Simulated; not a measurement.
# I2O2Br2, a composed functional: a self-consistent calculation at fixed positions

Program: an electronic-structure code (development build), plane waves with its own PAW datasets. The cell is disordered. It was generated, and needn't be a real material.

## Input

Lengths are in Å, energies in eV and positions fractional. Keys for the starting density, mixing and convergence are left out.

```yaml
crystal:
  lattice:
    - [5.076154, 0.247832, -0.230778]
    - [0.742879, 5.512244, -0.208954]
    - [-0.025495, -0.187834, 4.893258]
  atoms:
    - { symbol: I, position: [0.617134, 0.700395, 0.320841] }
    - { symbol: I, position: [0.088227, 0.971171, 0.591315] }
    - { symbol: O, position: [0.607552, 0.2326, 0.42978] }
    - { symbol: O, position: [0.415885, 0.576134, 0.792244] }
    - { symbol: Br, position: [0.589652, 0.103478, 0.917462] }
    - { symbol: Br, position: [0.068869, 0.311451, 0.119736] }
kpoints:
  mp_grid: { grid: [4, 4, 4], shift: [0.5, 0.0, 0.0] }
magnetization:
  spin_polarized: false
scf:
  occupations: { method: fermi_dirac }
  lower_state_search: "off"
hamiltonian:
  pseudopotentials: { kind: paw }
  xc: { exchange: b88, correlation: lyp }
basis:
  ecutwfc: 420
```

## Result

- Free energy: -21778.4560 eV per cell, -3629.7427 eV per atom (its zero depends on the PAW datasets)
- Energy extrapolated to zero smearing: -21778.3623 eV per cell
- Valence electrons: 60
- k-points at the start of the run: 32
- Spin: not polarised

Electrons near each atom are the smooth valence density's integral over a sphere (radii in Å: I 1.40, O 0.95, Br 1.40). The spheres may overlap, only waves up to 11 Å⁻¹ are summed, and the values aren't ionic charges.

| Atom | Electrons |
|---|---|
| I 1 | 14.78 |
| I 2 | 14.85 |
| O 3 | 5.30 |
| O 4 | 5.26 |
| Br 5 | 5.87 |
| Br 6 | 5.95 |

Long-wave Fourier components of the smooth valence density, as its integral over the cell times exp(-iG·r), in electrons:

| h k l | d, Å | Re | Im |
|---|---|---|---|
| 0 1 0 | 5.459 | 7.34 | 4.85 |
| 1 0 0 | 4.998 | -7.03 | 3.11 |
| 0 0 1 | 4.879 | -12.7 | -2.85 |
| 1 1 0 | 4.069 | 9.63 | -10.1 |
| 0 1 -1 | 3.767 | -11.6 | -13.8 |
| 1 0 -1 | 3.562 | -14.2 | -7.68 |
| 0 1 1 | 3.521 | -4.79 | 1.38 |
| 1 0 1 | 3.425 | 9.18 | 5.49 |
| 1 -1 0 | 3.395 | 13.7 | 1.96 |
| 1 1 -1 | 3.260 | -1.95 | -8.88 |
| 1 1 1 | 3.005 | -16.9 | 17.4 |
| 1 -1 1 | 2.807 | -3.40 | 7.23 |
| 1 -1 -1 | 2.766 | -12.8 | 9.84 |
| 0 2 0 | 2.730 | -1.57 | -6.88 |

This state isn't known to be the ground state.
